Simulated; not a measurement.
# S8Cu3Cd2Ge2, r2SCAN: a self-consistent calculation at fixed positions

Program: an electronic-structure code (development build), plane waves with its own PAW datasets. The cell is a crystal's, with a point defect. It was generated, and needn't be a real material.

## Input

Lengths are in Å, energies in eV and positions fractional. Keys for the starting density, mixing and convergence are left out.

```yaml
crystal:
  lattice:
    - [7.873874, 0.010708, 0.070484]
    - [0.009125, 6.35857, 0.069996]
    - [0.05772, 0.067263, 6.453934]
  atoms:
    - { symbol: S, position: [0.248929, 0.344856, 0.358655] }
    - { symbol: S, position: [0.276052, 0.64199, 0.881502] }
    - { symbol: S, position: [0.753803, 0.322988, 0.338442] }
    - { symbol: S, position: [0.734515, 0.680313, 0.861071] }
    - { symbol: S, position: [0.005201, 0.215737, 0.864198] }
    - { symbol: S, position: [0.521108, 0.77752, 0.348956] }
    - { symbol: Cu, position: [0.239357, 0.675732, 0.481966] }
    - { symbol: Cu, position: [0.748441, 0.340364, 0.001673] }
    - { symbol: Cu, position: [0.753681, 0.679874, 0.484623] }
    - { symbol: S, position: [0.012156, 0.839154, 0.410953] }
    - { symbol: S, position: [0.494895, 0.145792, 0.91526] }
    - { symbol: Cd, position: [0.994827, 0.853364, 0.006259] }
    - { symbol: Cd, position: [0.49833, 0.165826, 0.49817] }
    - { symbol: Ge, position: [0.012582, 0.197944, 0.499697] }
    - { symbol: Ge, position: [0.478548, 0.841551, 0.985812] }
kpoints:
  mp_grid: { grid: [3, 3, 3], shift: [0.0, 0.5, 0.5] }
magnetization:
  spin_polarized: false
scf:
  occupations: { method: fermi_dirac }
  lower_state_search: "off"
hamiltonian:
  pseudopotentials: { kind: paw }
  xc: r2scan
total_charge: 2
basis:
  ecutwfc: 500
```

## Result

- Free energy: -52300.9792 eV per cell, -3486.7319 eV per atom (its zero depends on the PAW datasets)
- Energy extrapolated to zero smearing: -52300.7898 eV per cell
- Valence electrons: 171
- k-points at the start of the run: 14
- Spin: not polarised

Electrons near each atom are the smooth valence density's integral over a sphere (radii in Å: S 1.32, Cu 1.40, Cd 1.40, Ge 1.40). The spheres may overlap, only waves up to 11 Å⁻¹ are summed, and the values aren't ionic charges.

| Atom | Electrons |
|---|---|
| S 1 | 5.30 |
| S 2 | 5.22 |
| S 3 | 5.35 |
| S 4 | 5.29 |
| S 5 | 5.23 |
| S 6 | 5.36 |
| Cu 7 | 18.57 |
| Cu 8 | 18.60 |
| Cu 9 | 18.58 |
| S 10 | 5.41 |
| S 11 | 5.48 |
| Cd 12 | 18.62 |
| Cd 13 | 18.68 |
| Ge 14 | 12.88 |
| Ge 15 | 13.42 |

Long-wave Fourier components of the smooth valence density, as its integral over the cell times exp(-iG·r), in electrons:

| h k l | d, Å | Re | Im |
|---|---|---|---|
| 1 0 0 | 7.873 | 0.30 | 15.7 |
| 0 0 1 | 6.452 | -15.9 | -4.94 |
| 0 1 0 | 6.357 | 3.10 | 14.4 |
| 1 0 1 | 5.035 | 6.28 | 16.5 |
| 1 1 0 | 4.952 | 12.0 | -2.16 |
| 1 0 -1 | 4.947 | 5.37 | 17.0 |
| 1 -1 0 | 4.940 | -14.1 | -14.6 |
| 0 1 1 | 4.578 | 11.1 | 4.09 |
| 0 1 -1 | 4.481 | 8.04 | -0.37 |
| 1 1 1 | 3.982 | 24.0 | -13.2 |
| 2 0 0 | 3.937 | 4.18 | -0.13 |
| 1 -1 -1 | 3.933 | -7.24 | -6.80 |
| 1 -1 1 | 3.912 | -11.2 | -7.18 |
| 1 1 -1 | 3.877 | 19.7 | -8.17 |

This state isn't known to be the ground state.
